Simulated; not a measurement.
# In4S8Mn2, PBE: a self-consistent calculation at fixed positions

Program: an electronic-structure code (development build), plane waves with its own PAW datasets. The cell is a slab in vacuum. It was generated, and needn't be a real material.

## Input

Lengths are in Å, energies in eV and positions fractional. Keys for the starting density, mixing and convergence are left out.

```yaml
crystal:
  lattice:
    - [7.683704, 0.0, 0.0]
    - [4.18459, -6.892294, 0.0]
    - [0.0, 0.0, 13.753723]
  atoms:
    - { symbol: In, position: [0.924144, 0.90046, 0.403619] }
    - { symbol: In, position: [0.754366, 0.75492, 0.193522] }
    - { symbol: In, position: [0.432767, 0.900934, 0.419112] }
    - { symbol: In, position: [0.889192, 0.419791, 0.417738] }
    - { symbol: S, position: [0.585462, 0.631678, 0.288431] }
    - { symbol: S, position: [0.089119, 0.09128, 0.289664] }
    - { symbol: S, position: [0.045551, 0.620078, 0.266011] }
    - { symbol: S, position: [0.877934, 0.479041, 0.066217] }
    - { symbol: S, position: [0.382086, 0.422849, 0.049362] }
    - { symbol: S, position: [0.957875, 0.907338, 0.05588] }
    - { symbol: S, position: [0.584353, 0.069649, 0.292095] }
    - { symbol: S, position: [0.409087, 0.915378, 0.063774] }
    - { symbol: Mn, position: [0.11414, 0.069359, 0.103706] }
    - { symbol: Mn, position: [0.406288, 0.436421, 0.235936] }
kpoints:
  mp_grid: { grid: [3, 3, 1], shift: [0.0, 0.0, 0.0] }
magnetization:
  spin_polarized: false
scf:
  occupations: { method: fermi_dirac }
  lower_state_search: "off"
hamiltonian:
  pseudopotentials: { kind: paw }
  xc: pbe
basis:
  ecutwfc: 420
```

## Result

- Free energy: -37399.6719 eV per cell, -2671.4051 eV per atom (its zero depends on the PAW datasets)
- Energy extrapolated to zero smearing: -37399.3707 eV per cell
- Valence electrons: 130
- k-points at the start of the run: 5
- Spin: not polarised

Electrons near each atom are the smooth valence density's integral over a sphere (radii in Å: In 1.40, S 1.32, Mn 1.40). The spheres may overlap, only waves up to 11 Å⁻¹ are summed, and the values aren't ionic charges.

| Atom | Electrons |
|---|---|
| In 1 | 11.31 |
| In 2 | 11.73 |
| In 3 | 11.33 |
| In 4 | 11.27 |
| S 5 | 5.35 |
| S 6 | 5.11 |
| S 7 | 5.47 |
| S 8 | 4.98 |
| S 9 | 4.83 |
| S 10 | 5.02 |
| S 11 | 5.23 |
| S 12 | 5.27 |
| Mn 13 | 14.46 |
| Mn 14 | 13.89 |

Long-wave Fourier components of the smooth valence density, as its integral over the cell times exp(-iG·r), in electrons:

| h k l | d, Å | Re | Im |
|---|---|---|---|
| 0 0 1 | 13.754 | 1.93 | -85.5 |
| 0 1 0 | 6.892 | 9.53 | 12.8 |
| 0 0 2 | 6.877 | -6.17 | 1.82 |
| 1 1 0 | 6.851 | -5.60 | -11.7 |
| 1 0 0 | 6.568 | 8.73 | 2.18 |
| 0 1 1 | 6.162 | 8.86 | -6.88 |
| 0 1 -1 | 6.162 | -9.28 | -4.03 |
| 1 1 1 | 6.133 | 4.21 | 5.92 |
| 1 1 -1 | 6.133 | 6.81 | -2.34 |
| 1 0 1 | 5.927 | 3.90 | -12.9 |
| 1 0 -1 | 5.927 | -0.72 | -10.8 |
| 0 1 2 | 4.868 | 11.0 | -2.15 |
| 0 1 -2 | 4.868 | 19.7 | -2.40 |
| 1 1 2 | 4.854 | 0.07 | -21.5 |

This state isn't known to be the ground state.
